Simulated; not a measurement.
# Cl8Zn4, LDA: a self-consistent calculation at fixed positions

Program: an electronic-structure code (development build), plane waves with its own PAW datasets. The cell is a slab in vacuum. It was generated, and needn't be a real material.

## Input

Lengths are in Å, energies in eV and positions fractional. Keys for the starting density, mixing and convergence are left out.

```yaml
crystal:
  lattice:
    - [6.511609, 0.0, 0.0]
    - [-0.045451, 7.929852, 0.0]
    - [0.0, 0.0, 16.310728]
  atoms:
    - { symbol: Cl, position: [0.072746, 0.628142, 0.311421] }
    - { symbol: Cl, position: [0.922801, 0.369406, 0.11796] }
    - { symbol: Cl, position: [0.424752, 0.130857, 0.117393] }
    - { symbol: Cl, position: [0.591104, 0.880418, 0.314152] }
    - { symbol: Zn, position: [0.088655, 0.125598, 0.073577] }
    - { symbol: Zn, position: [0.916919, 0.876871, 0.26972] }
    - { symbol: Zn, position: [0.417114, 0.631302, 0.261929] }
    - { symbol: Zn, position: [0.577158, 0.379706, 0.071831] }
    - { symbol: Cl, position: [0.088636, 0.129966, 0.308939] }
    - { symbol: Cl, position: [0.917709, 0.877406, 0.115633] }
    - { symbol: Cl, position: [0.412854, 0.621014, 0.120438] }
    - { symbol: Cl, position: [0.575294, 0.379341, 0.310636] }
kpoints:
  mp_grid: { grid: [3, 3, 1], shift: [0.5, 0.5, 0.0] }
magnetization:
  spin_polarized: false
scf:
  occupations: { method: fermi_dirac, width: 0.0907 }
  lower_state_search: "off"
hamiltonian:
  pseudopotentials: { kind: paw }
  xc: lda
basis:
  ecutwfc: 420
```

## Result

- Free energy: -21345.3421 eV per cell, -1778.7785 eV per atom (its zero depends on the PAW datasets)
- Energy extrapolated to zero smearing: -21345.3020 eV per cell
- Valence electrons: 104
- k-points at the start of the run: 5
- Spin: not polarised

Electrons near each atom are the smooth valence density's integral over a sphere (radii in Å: Cl 1.28, Zn 1.40). The spheres may overlap, only waves up to 11 Å⁻¹ are summed, and the values aren't ionic charges.

| Atom | Electrons |
|---|---|
| Cl 1 | 6.15 |
| Cl 2 | 6.11 |
| Cl 3 | 6.13 |
| Cl 4 | 6.17 |
| Zn 5 | 11.09 |
| Zn 6 | 11.25 |
| Zn 7 | 11.18 |
| Zn 8 | 11.06 |
| Cl 9 | 6.08 |
| Cl 10 | 6.13 |
| Cl 11 | 6.17 |
| Cl 12 | 6.08 |

Long-wave Fourier components of the smooth valence density, as its integral over the cell times exp(-iG·r), in electrons:

| h k l | d, Å | Re | Im |
|---|---|---|---|
| 0 0 1 | 16.311 | 28.3 | -77.9 |
| 0 0 2 | 8.155 | -24.6 | -20.8 |
| 0 1 0 | 7.930 | 0.08 | -0.14 |
| 0 1 1 | 7.132 | 7.64 | -15.6 |
| 0 1 -1 | 7.132 | -8.86 | -15.3 |
| 1 0 0 | 6.511 | -0.20 | -0.56 |
| 1 0 1 | 6.047 | -0.93 | -0.93 |
| 1 0 -1 | 6.047 | -0.22 | -0.99 |
| 0 1 2 | 5.685 | -15.2 | -22.2 |
| 0 1 -2 | 5.685 | 14.9 | -24.1 |
| 0 0 3 | 5.437 | 17.4 | -9.44 |
| 1 0 2 | 5.088 | -1.56 | 0.78 |
| 1 0 -2 | 5.088 | 1.19 | -0.89 |
| 1 -1 0 | 5.046 | 26.1 | 0.23 |

This state isn't known to be the ground state.
